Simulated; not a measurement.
# Ta2O9SrBa3, r2SCAN: a self-consistent calculation at fixed positions

Program: an electronic-structure code (development build), plane waves with its own PAW datasets. The cell is a crystal's, with a point defect. It was generated, and needn't be a real material.

## Input

Lengths are in Å, energies in eV and positions fractional. Keys for the starting density, mixing and convergence are left out.

```yaml
crystal:
  lattice:
    - [3.036883, 5.243575, 0.021628]
    - [-3.00933, 5.227668, 0.014135]
    - [0.009408, 0.025922, 7.606906]
  atoms:
    - { symbol: Ta, position: [0.280859, 0.367127, 0.147914] }
    - { symbol: Ta, position: [0.673504, 0.692196, 0.845489] }
    - { symbol: O, position: [0.159133, 0.66024, 0.331876] }
    - { symbol: O, position: [0.205032, 0.127927, 0.352968] }
    - { symbol: O, position: [0.635986, 0.191517, 0.361681] }
    - { symbol: O, position: [0.841255, 0.281439, 0.680774] }
    - { symbol: O, position: [0.320799, 0.860783, 0.681879] }
    - { symbol: O, position: [0.832194, 0.788971, 0.666377] }
    - { symbol: Sr, position: [0.976334, 0.982824, 0.488628] }
    - { symbol: Ba, position: [0.02137, 0.047398, 0.018319] }
    - { symbol: O, position: [0.488631, 0.515293, 0.995361] }
    - { symbol: O, position: [0.979557, 0.504877, 0.989385] }
    - { symbol: O, position: [0.536816, 0.028136, 0.040972] }
    - { symbol: Ba, position: [0.329013, 0.352755, 0.666849] }
    - { symbol: Ba, position: [0.609813, 0.713976, 0.331818] }
kpoints:
  mp_grid: { grid: [4, 4, 3], shift: [0.0, 0.5, 0.0] }
magnetization:
  spin_polarized: false
scf:
  occupations: { method: gaussian, width: 0.0545 }
  lower_state_search: "off"
hamiltonian:
  pseudopotentials: { kind: paw }
  xc: r2scan
total_charge: -1
basis:
  ecutwfc: 500
```

## Result

- Free energy: -46459.1729 eV per cell, -3097.2782 eV per atom (its zero depends on the PAW datasets)
- Energy extrapolated to zero smearing: -46459.1677 eV per cell
- Valence electrons: 121
- k-points at the start of the run: 24
- Spin: not polarised

Electrons near each atom are the smooth valence density's integral over a sphere (radii in Å: Ta 1.40, O 0.95, Sr 1.40, Ba 1.40). The spheres may overlap, only waves up to 11 Å⁻¹ are summed, and the values aren't ionic charges.

| Atom | Electrons |
|---|---|
| Ta 1 | 11.26 |
| Ta 2 | 11.32 |
| O 3 | 5.73 |
| O 4 | 5.67 |
| O 5 | 5.68 |
| O 6 | 5.61 |
| O 7 | 5.62 |
| O 8 | 5.76 |
| Sr 9 | 8.90 |
| Ba 10 | 7.40 |
| O 11 | 5.67 |
| O 12 | 5.83 |
| O 13 | 5.71 |
| Ba 14 | 7.35 |
| Ba 15 | 7.40 |

Long-wave Fourier components of the smooth valence density, as its integral over the cell times exp(-iG·r), in electrons:

| h k l | d, Å | Re | Im |
|---|---|---|---|
| 0 0 1 | 7.607 | 3.55 | -0.79 |
| 1 0 0 | 5.248 | -2.01 | -2.08 |
| 1 1 0 | 5.236 | -5.19 | 1.23 |
| 0 1 0 | 5.224 | -0.54 | 1.11 |
| 1 0 1 | 4.331 | -22.0 | 1.88 |
| 1 1 1 | 4.327 | -0.16 | -3.08 |
| 0 1 1 | 4.309 | -23.8 | -2.35 |
| 1 0 -1 | 4.309 | 6.76 | -1.63 |
| 0 1 -1 | 4.304 | -3.29 | 0.36 |
| 1 1 -1 | 4.299 | -23.4 | -3.16 |
| 0 0 2 | 3.803 | 0.75 | 0.18 |
| 1 0 2 | 3.088 | -3.21 | 0.29 |
| 1 1 2 | 3.087 | 15.0 | 4.50 |
| 0 1 2 | 3.077 | -4.62 | -3.76 |

This state isn't known to be the ground state.
